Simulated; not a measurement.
# Sm3Pd3Tl3, PBE: a self-consistent calculation at fixed positions

Program: an electronic-structure code (development build), plane waves with its own PAW datasets. The cell matches entry 1523611 of the Crystallography Open Database, at 0.974 times its volume per atom.

## Input

Lengths are in Å, energies in eV and positions fractional. Keys for the starting density, mixing and convergence are left out.

```yaml
crystal:
  lattice:
    - [7.719086, 0.0, 0.0]
    - [-3.859543, 6.684925, 0.0]
    - [0.0, 0.0, 3.808492]
  atoms:
    - { symbol: Sm, position: [0.585, 0.0, 0.5] }
    - { symbol: Sm, position: [0.415, 0.415, 0.5] }
    - { symbol: Sm, position: [0.0, 0.585, 0.5] }
    - { symbol: Pd, position: [0.0, 0.0, 0.5] }
    - { symbol: Tl, position: [0.245, 0.0, 0.0] }
    - { symbol: Tl, position: [0.755, 0.755, 0.0] }
    - { symbol: Tl, position: [0.0, 0.245, 0.0] }
    - { symbol: Pd, position: [0.3333, 0.6667, 0.0] }
    - { symbol: Pd, position: [0.6667, 0.3333, 0.0] }
kpoints:
  mp_grid: { grid: [3, 3, 5], shift: [0.0, 0.0, 0.0] }
magnetization:
  spin_polarized: false
scf:
  occupations: { method: fermi_dirac }
  lower_state_search: "off"
hamiltonian:
  pseudopotentials: { kind: paw }
  xc: pbe
basis:
  ecutwfc: 420
```

## Result

- Free energy: -79976.2071 eV per cell, -8886.2452 eV per atom (its zero depends on the PAW datasets)
- Energy extrapolated to zero smearing: -79975.0129 eV per cell
- Valence electrons: 141
- k-points at the start of the run: 12
- Spin: not polarised

Electrons near each atom are the smooth valence density's integral over a sphere (radii in Å: Sm 1.40, Pd 1.40, Tl 1.40). The spheres may overlap, only waves up to 11 Å⁻¹ are summed, and the values aren't ionic charges.

| Atom | Electrons |
|---|---|
| Sm 1 | 13.74 |
| Sm 2 | 13.74 |
| Sm 3 | 13.74 |
| Pd 4 | 17.55 |
| Tl 5 | 11.50 |
| Tl 6 | 11.50 |
| Tl 7 | 11.50 |
| Pd 8 | 17.34 |
| Pd 9 | 17.34 |

Long-wave Fourier components of the smooth valence density, as its integral over the cell times exp(-iG·r), in electrons:

| h k l | d, Å | Re | Im |
|---|---|---|---|
| 0 1 0 | 6.685 | 2.02 | 0.00 |
| 1 0 0 | 6.685 | 2.02 | 0.00 |
| 1 -1 0 | 6.685 | 2.00 | 0.00 |
| 1 1 0 | 3.860 | 19.9 | 3.36 |
| 1 -2 0 | 3.860 | 19.9 | 3.36 |
| 2 -1 0 | 3.860 | 19.9 | -3.36 |
| 0 0 1 | 3.808 | 7.78 | 0.00 |
| 0 2 0 | 3.342 | 11.0 | 0.00 |
| 2 0 0 | 3.342 | 11.0 | 0.00 |
| 2 -2 0 | 3.342 | 11.1 | 0.00 |
| 0 1 1 | 3.309 | -10.2 | 0.00 |
| 0 1 -1 | 3.309 | -10.2 | 0.00 |
| 1 0 1 | 3.309 | -10.2 | 0.00 |
| 1 0 -1 | 3.309 | -10.2 | 0.00 |

This state isn't known to be the ground state.
